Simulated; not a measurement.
# PdMn3N, r2SCAN: a self-consistent calculation at fixed positions

Program: an electronic-structure code (development build), plane waves with its own PAW datasets. The cell is strained, with displaced atoms. It was generated, and needn't be a real material.

## Input

Lengths are in Å, energies in eV and positions fractional. Keys for the starting density, mixing and convergence are left out.

```yaml
crystal:
  lattice:
    - [3.847866, 0.064956, 0.073]
    - [0.064956, 4.013109, 0.036056]
    - [0.073, 0.036056, 3.869872]
  atoms:
    - { symbol: Pd, position: [0.994665, 0.040302, 0.967798] }
    - { symbol: Mn, position: [0.963317, 0.469694, 0.487471] }
    - { symbol: Mn, position: [0.485811, 0.029138, 0.518064] }
    - { symbol: Mn, position: [0.572959, 0.516739, 0.019728] }
    - { symbol: "N", position: [0.542384, 0.492803, 0.537585] }
kpoints:
  mp_grid: { grid: [5, 5, 5], shift: [0.5, 0.0, 0.0] }
magnetization:
  spin_polarized: false
scf:
  occupations: { method: fermi_dirac }
  lower_state_search: "off"
hamiltonian:
  pseudopotentials: { kind: paw }
  xc: r2scan
basis:
  ecutwfc: 500
```

## Result

- Free energy: -19079.8970 eV per cell, -3815.9794 eV per atom (its zero depends on the PAW datasets)
- Energy extrapolated to zero smearing: -19079.7764 eV per cell
- Valence electrons: 68
- k-points at the start of the run: 63
- Spin: not polarised

Electrons near each atom are the smooth valence density's integral over a sphere (radii in Å: Pd 1.40, Mn 1.40, N 1.02). The spheres may overlap, only waves up to 11 Å⁻¹ are summed, and the values aren't ionic charges.

| Atom | Electrons |
|---|---|
| Pd 1 | 17.46 |
| Mn 2 | 15.61 |
| Mn 3 | 14.88 |
| Mn 4 | 15.10 |
| N 5 | 5.39 |

Long-wave Fourier components of the smooth valence density, as its integral over the cell times exp(-iG·r), in electrons:

| h k l | d, Å | Re | Im |
|---|---|---|---|
| 0 1 0 | 4.011 | -2.33 | -6.94 |
| 0 0 1 | 3.867 | -2.11 | 2.61 |
| 1 0 0 | 3.844 | -0.88 | 8.43 |
| 1 1 0 | 2.822 | 3.22 | -11.7 |
| 0 1 1 | 2.808 | 4.43 | 6.71 |
| 1 0 1 | 2.779 | 5.54 | 3.19 |
| 0 1 -1 | 2.760 | 2.80 | -2.27 |
| 1 -1 0 | 2.731 | 3.20 | -4.40 |
| 1 0 -1 | 2.677 | 4.19 | 1.75 |
| 1 1 1 | 2.324 | 29.2 | -2.07 |
| 1 -1 1 | 2.247 | 29.4 | 3.91 |
| 1 1 -1 | 2.238 | 29.0 | -4.13 |
| 1 -1 -1 | 2.216 | 29.9 | 1.85 |
| 0 2 0 | 2.006 | 29.9 | -4.89 |

This state isn't known to be the ground state.
